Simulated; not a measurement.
# O, PBE: a self-consistent calculation at fixed positions

Program: an electronic-structure code (development build), plane waves with its own PAW datasets. The system is an isolated atom, molecule or cluster in a periodic box.

## Input

Lengths are in Å, energies in eV and positions fractional. Keys for the starting density, mixing and convergence are left out.

```yaml
crystal:
  lattice:
    - [8.829007, 0.0, 0.0]
    - [0.0, 8.673487, 0.0]
    - [0.0, 0.0, 9.174147]
  atoms:
    - { symbol: O, position: [0.5, 0.5, 0.5], spin: 2.0 }
kpoints:
  mp_grid: { grid: [1, 1, 1], shift: [0.0, 0.0, 0.0] }
magnetization:
  spin_polarized: true
scf:
  occupations: { method: gaussian, width: 0.1153 }
hamiltonian:
  pseudopotentials: { kind: paw }
  xc: pbe
basis:
  ecutwfc: 420
```

## Result

- Free energy: -561.8431 eV per cell, -561.8431 eV per atom (its zero depends on the PAW datasets)
- Energy extrapolated to zero smearing: -561.8431 eV per cell
- Valence electrons: 6
- k-points at the start of the run: 1 (the crystal's symmetry wasn't imposed)
- Spin: collinear
- Total spin moment of the cell: about 2.0 μB

Electrons near each atom are the smooth valence density's integral over a sphere (radii in Å: O 0.95). The spheres may overlap, only waves up to 11 Å⁻¹ are summed, and the values aren't ionic charges. The spin moments are the program's own, from other spheres that don't overlap.

| Atom | Electrons | Spin moment, μB |
|---|---|---|
| O 1 | 5.02 | 2.00 |

Long-wave Fourier components of the smooth valence density, as its integral over the cell times exp(-iG·r), in electrons:

| h k l | d, Å | Re | Im |
|---|---|---|---|
| 0 0 1 | 9.174 | -5.76 | 0.00 |
| 1 0 0 | 8.829 | -5.73 | 0.00 |
| 0 1 0 | 8.674 | -5.73 | 0.00 |
| 1 0 1 | 6.362 | 5.46 | 0.00 |
| 1 0 -1 | 6.362 | 5.54 | 0.00 |
| 0 1 1 | 6.303 | 5.47 | 0.00 |
| 0 1 -1 | 6.303 | 5.53 | 0.00 |
| 1 1 0 | 6.187 | 5.43 | 0.00 |
| 1 -1 0 | 6.187 | 5.52 | 0.00 |
| 1 1 1 | 5.130 | -5.16 | 0.00 |
| 1 1 -1 | 5.130 | -5.29 | 0.00 |
| 1 -1 1 | 5.130 | -5.30 | 0.00 |
| 1 -1 -1 | 5.130 | -5.31 | 0.00 |
| 0 0 2 | 4.587 | 5.11 | 0.00 |

This state isn't known to be the ground state.
